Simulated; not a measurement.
# Sn2Cl, PBE: a self-consistent calculation at fixed positions

Program: an electronic-structure code (development build), plane waves with its own PAW datasets. The system is an isolated atom, molecule or cluster in a periodic box.

## Input

Lengths are in Å, energies in eV and positions fractional. Keys for the starting density, mixing and convergence are left out.

```yaml
crystal:
  lattice:
    - [12.985788, 0.0, 0.0]
    - [0.0, 9.539582, 0.0]
    - [0.0, 0.0, 12.993477]
  atoms:
    - { symbol: Sn, position: [0.343650051, 0.540011232, 0.347858292], spin: 0.3333 }
    - { symbol: Sn, position: [0.656349949, 0.459988768, 0.652141708], spin: 0.3333 }
    - { symbol: Cl, position: [0.501762401, 0.490515202, 0.507089596], spin: 0.3333 }
kpoints:
  mp_grid: { grid: [1, 1, 1], shift: [0.0, 0.0, 0.0] }
magnetization:
  spin_polarized: true
scf:
  occupations: { method: fermi_dirac }
hamiltonian:
  pseudopotentials: { kind: paw }
  xc: pbe
basis:
  ecutwfc: 420
```

## Result

- Free energy: -13124.6740 eV per cell, -4374.8913 eV per atom (its zero depends on the PAW datasets)
- Energy extrapolated to zero smearing: -13124.5720 eV per cell
- Valence electrons: 35
- k-points at the start of the run: 1
- Spin: collinear
- Total spin moment of the cell: about 3.0 μB

Electrons near each atom are the smooth valence density's integral over a sphere (radii in Å: Sn 1.40, Cl 1.28). The spheres may overlap, only waves up to 11 Å⁻¹ are summed, and the values aren't ionic charges. The spin moments are the program's own, from other spheres that don't overlap.

| Atom | Electrons | Spin moment, μB |
|---|---|---|
| Sn 1 | 11.93 | 0.52 |
| Sn 2 | 11.94 | 0.39 |
| Cl 3 | 6.12 | 0.01 |

Long-wave Fourier components of the smooth valence density, as its integral over the cell times exp(-iG·r), in electrons:

| h k l | d, Å | Re | Im |
|---|---|---|---|
| 0 0 1 | 12.993 | -22.4 | 0.30 |
| 1 0 0 | 12.986 | -21.8 | 0.06 |
| 0 1 0 | 9.540 | -31.7 | -0.40 |
| 1 0 1 | 9.185 | -2.56 | -0.34 |
| 1 0 -1 | 9.185 | 32.4 | 0.22 |
| 0 1 1 | 7.690 | 25.5 | 0.10 |
| 0 1 -1 | 7.690 | 15.3 | 0.67 |
| 1 1 0 | 7.688 | 25.0 | 0.31 |
| 1 -1 0 | 7.688 | 14.7 | -0.45 |
| 1 1 1 | 6.617 | -3.45 | -0.03 |
| 1 1 -1 | 6.617 | -29.6 | -0.58 |
| 1 -1 1 | 6.617 | 7.85 | 0.70 |
| 1 -1 -1 | 6.617 | -29.3 | 0.17 |
| 0 0 2 | 6.497 | -1.86 | -0.54 |

This state isn't known to be the ground state.
